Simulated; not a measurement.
# Se2Ni2, PBE0: a self-consistent calculation at fixed positions

Program: an electronic-structure code (development build), plane waves with its own PAW datasets. The cell is a known structure type with other elements put in, at an estimated volume. It was generated, and needn't be a real material.

## Input

Lengths are in Å, energies in eV and positions fractional. Keys for the starting density, mixing and convergence are left out.

```yaml
crystal:
  lattice:
    - [1.800626, 3.118774, 0.0]
    - [-1.800626, 3.118774, 0.0]
    - [0.0, 0.0, 5.456145]
  atoms:
    - { symbol: Se, position: [0.3333, 0.3334, 0.25] }
    - { symbol: Se, position: [0.6666, 0.6667, 0.75] }
    - { symbol: Ni, position: [0.0, 0.0, 0.0], spin: 2.0 }
    - { symbol: Ni, position: [0.0, 0.0, 0.5], spin: 2.0 }
kpoints:
  mp_grid: { grid: [6, 6, 4], shift: [0, 0, 0] }
magnetization:
  spin_polarized: true
scf:
  occupations: { method: fermi_dirac, width: 0.0173 }
hamiltonian:
  pseudopotentials: { kind: paw }
  xc: pbe0
basis:
  ecutwfc: 420
```

## Result

- Free energy: -22618.9669 eV per cell, -5654.7417 eV per atom (its zero depends on the PAW datasets)
- Energy extrapolated to zero smearing: -22618.9669 eV per cell
- Valence electrons: 68
- k-points at the start of the run: 39
- Spin: collinear
- Total spin moment of the cell: about 0.0 μB

Electrons near each atom are the smooth valence density's integral over a sphere (radii in Å: Se 1.40, Ni 1.38). The spheres may overlap, only waves up to 11 Å⁻¹ are summed, and the values aren't ionic charges. The spin moments are the program's own, from other spheres that don't overlap.

| Atom | Electrons | Spin moment, μB |
|---|---|---|
| Se 1 | 15.28 | 0.00 |
| Se 2 | 15.28 | 0.00 |
| Ni 3 | 17.59 | 1.34 |
| Ni 4 | 17.59 | -1.34 |

Long-wave Fourier components of the smooth valence density, as its integral over the cell times exp(-iG·r), in electrons:

| h k l | d, Å | Re | Im |
|---|---|---|---|
| 0 1 0 | 3.119 | 16.4 | 0.00 |
| 1 0 0 | 3.119 | 16.4 | 0.00 |
| 1 1 0 | 3.119 | 16.4 | 0.00 |
| 0 0 2 | 2.728 | 5.44 | 0.00 |
| 0 1 1 | 2.708 | -17.6 | 0.01 |
| 0 1 -1 | 2.708 | 17.6 | -0.01 |
| 1 0 1 | 2.708 | -17.6 | -0.01 |
| 1 0 -1 | 2.708 | 17.6 | 0.01 |
| 1 1 1 | 2.708 | 17.6 | 0.00 |
| 1 1 -1 | 2.708 | -17.6 | 0.00 |
| 0 1 2 | 2.053 | 29.3 | 0.00 |
| 0 1 -2 | 2.053 | 29.3 | 0.00 |
| 1 0 2 | 2.053 | 29.3 | 0.00 |
| 1 0 -2 | 2.053 | 29.3 | 0.00 |

This state isn't known to be the ground state.
